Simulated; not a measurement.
# Pt2SSr2, r2SCAN: a self-consistent calculation at fixed positions

Program: an electronic-structure code (development build), plane waves with its own PAW datasets. The cell is a known structure type with other elements put in, at an estimated volume. It was generated, and needn't be a real material.

## Input

Lengths are in Å, energies in eV and positions fractional. Keys for the starting density, mixing and convergence are left out.

```yaml
crystal:
  lattice:
    - [-2.231669, 2.904899, 4.496718]
    - [4.463338, 0.0, 0.0]
    - [2.231669, 2.904899, -4.496718]
  atoms:
    - { symbol: Pt, position: [0.73034, 0.5, 0.73034] }
    - { symbol: Pt, position: [0.26966, 0.5, 0.26966] }
    - { symbol: S, position: [0.0, 0.0, 0.0] }
    - { symbol: Sr, position: [0.69995, 0.19995, 0.30005] }
    - { symbol: Sr, position: [0.30005, 0.80005, 0.69995] }
kpoints:
  mp_grid: { grid: [4, 5, 4], shift: [0.0, 0.0, 0.0] }
magnetization:
  spin_polarized: false
scf:
  occupations: { method: fermi_dirac }
  lower_state_search: "off"
hamiltonian:
  pseudopotentials: { kind: paw }
  xc: r2scan
basis:
  ecutwfc: 500
```

## Result

- Free energy: -33094.3979 eV per cell, -6618.8796 eV per atom (its zero depends on the PAW datasets)
- Energy extrapolated to zero smearing: -33094.3722 eV per cell
- Valence electrons: 62
- k-points at the start of the run: 27
- Spin: not polarised

Electrons near each atom are the smooth valence density's integral over a sphere (radii in Å: Pt 1.40, S 1.32, Sr 1.40). The spheres may overlap, only waves up to 11 Å⁻¹ are summed, and the values aren't ionic charges.

| Atom | Electrons |
|---|---|
| Pt 1 | 17.02 |
| Pt 2 | 17.02 |
| S 3 | 5.22 |
| Sr 4 | 8.08 |
| Sr 5 | 8.08 |

Long-wave Fourier components of the smooth valence density, as its integral over the cell times exp(-iG·r), in electrons:

| h k l | d, Å | Re | Im |
|---|---|---|---|
| 0 0 1 | 4.880 | -3.71 | 0.00 |
| 1 0 0 | 4.880 | -3.71 | 0.00 |
| 1 0 -1 | 4.497 | 22.3 | 0.00 |
| 0 1 0 | 3.998 | -19.4 | 0.00 |
| 1 -1 -1 | 3.998 | -19.4 | 0.00 |
| 0 1 1 | 3.539 | -4.53 | 0.00 |
| 1 -1 0 | 3.539 | -4.53 | 0.00 |
| 1 0 1 | 2.905 | -9.09 | 0.00 |
| 0 1 -1 | 2.781 | 11.6 | 0.00 |
| 1 1 0 | 2.781 | 11.6 | 0.00 |
| 1 -1 -2 | 2.781 | 11.6 | 0.00 |
| 2 -1 -1 | 2.781 | 11.6 | 0.00 |
| 1 0 -2 | 2.664 | 5.89 | 0.00 |
| 2 0 -1 | 2.664 | 5.89 | 0.00 |

This state isn't known to be the ground state.
